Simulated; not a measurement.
# F4Bi4, RPBE: a self-consistent calculation at fixed positions

Program: an electronic-structure code (development build), plane waves with its own PAW datasets. The cell is a known structure type with other elements put in, at an estimated volume. It was generated, and needn't be a real material.

## Input

Lengths are in Å, energies in eV and positions fractional. Keys for the starting density, mixing and convergence are left out.

```yaml
crystal:
  lattice:
    - [0.0, 3.682874, 0.0]
    - [5.97989, -1.841437, 0.0]
    - [2.676826, 0.0, -8.302486]
  atoms:
    - { symbol: F, position: [0.8596, 0.7192, 0.6153] }
    - { symbol: F, position: [0.1404, 0.2808, 0.3847] }
    - { symbol: Bi, position: [0.1993, 0.3986, 0.7156] }
    - { symbol: Bi, position: [0.8007, 0.6014, 0.2844] }
    - { symbol: Bi, position: [0.825, 0.65, 0.9845] }
    - { symbol: Bi, position: [0.175, 0.35, 0.0155] }
    - { symbol: F, position: [0.5375, 0.075, 0.7832] }
    - { symbol: F, position: [0.4625, 0.925, 0.2168] }
kpoints:
  mp_grid: { grid: [5, 3, 2], shift: [0.0, 0.0, 0.5] }
magnetization:
  spin_polarized: false
scf:
  occupations: { method: fermi_dirac, width: 0.0228 }
  lower_state_search: "off"
hamiltonian:
  pseudopotentials: { kind: paw }
  xc: rpbe
basis:
  ecutwfc: 420
```

## Result

- Free energy: -52883.7456 eV per cell, -6610.4682 eV per atom (its zero depends on the PAW datasets)
- Energy extrapolated to zero smearing: -52883.7456 eV per cell
- Valence electrons: 88
- k-points at the start of the run: 15
- Spin: not polarised

Electrons near each atom are the smooth valence density's integral over a sphere (radii in Å: F 0.96, Bi 1.40). The spheres may overlap, only waves up to 11 Å⁻¹ are summed, and the values aren't ionic charges.

| Atom | Electrons |
|---|---|
| F 1 | 6.59 |
| F 2 | 6.59 |
| Bi 3 | 12.68 |
| Bi 4 | 12.68 |
| Bi 5 | 13.38 |
| Bi 6 | 13.38 |
| F 7 | 6.60 |
| F 8 | 6.60 |

Long-wave Fourier components of the smooth valence density, as its integral over the cell times exp(-iG·r), in electrons:

| h k l | d, Å | Re | Im |
|---|---|---|---|
| 0 0 1 | 8.303 | 13.7 | 0.00 |
| 0 1 0 | 5.691 | -24.2 | 0.00 |
| 0 1 1 | 5.556 | 3.32 | 0.00 |
| 0 0 2 | 4.151 | -7.79 | 0.00 |
| 0 1 -1 | 4.139 | -12.3 | 0.00 |
| 0 1 2 | 3.986 | -1.38 | 0.00 |
| 1 0 0 | 3.504 | 10.1 | 0.00 |
| 1 -1 0 | 3.504 | 10.1 | 0.00 |
| 1 0 1 | 3.343 | 5.07 | 0.00 |
| 1 -1 -1 | 3.343 | 5.07 | 0.00 |
| 1 0 -1 | 3.124 | -6.71 | 0.00 |
| 1 -1 1 | 3.124 | -6.71 | 0.00 |
| 0 2 1 | 2.988 | 1.25 | 0.00 |
| 0 1 -2 | 2.950 | -13.2 | 0.00 |

This state isn't known to be the ground state.
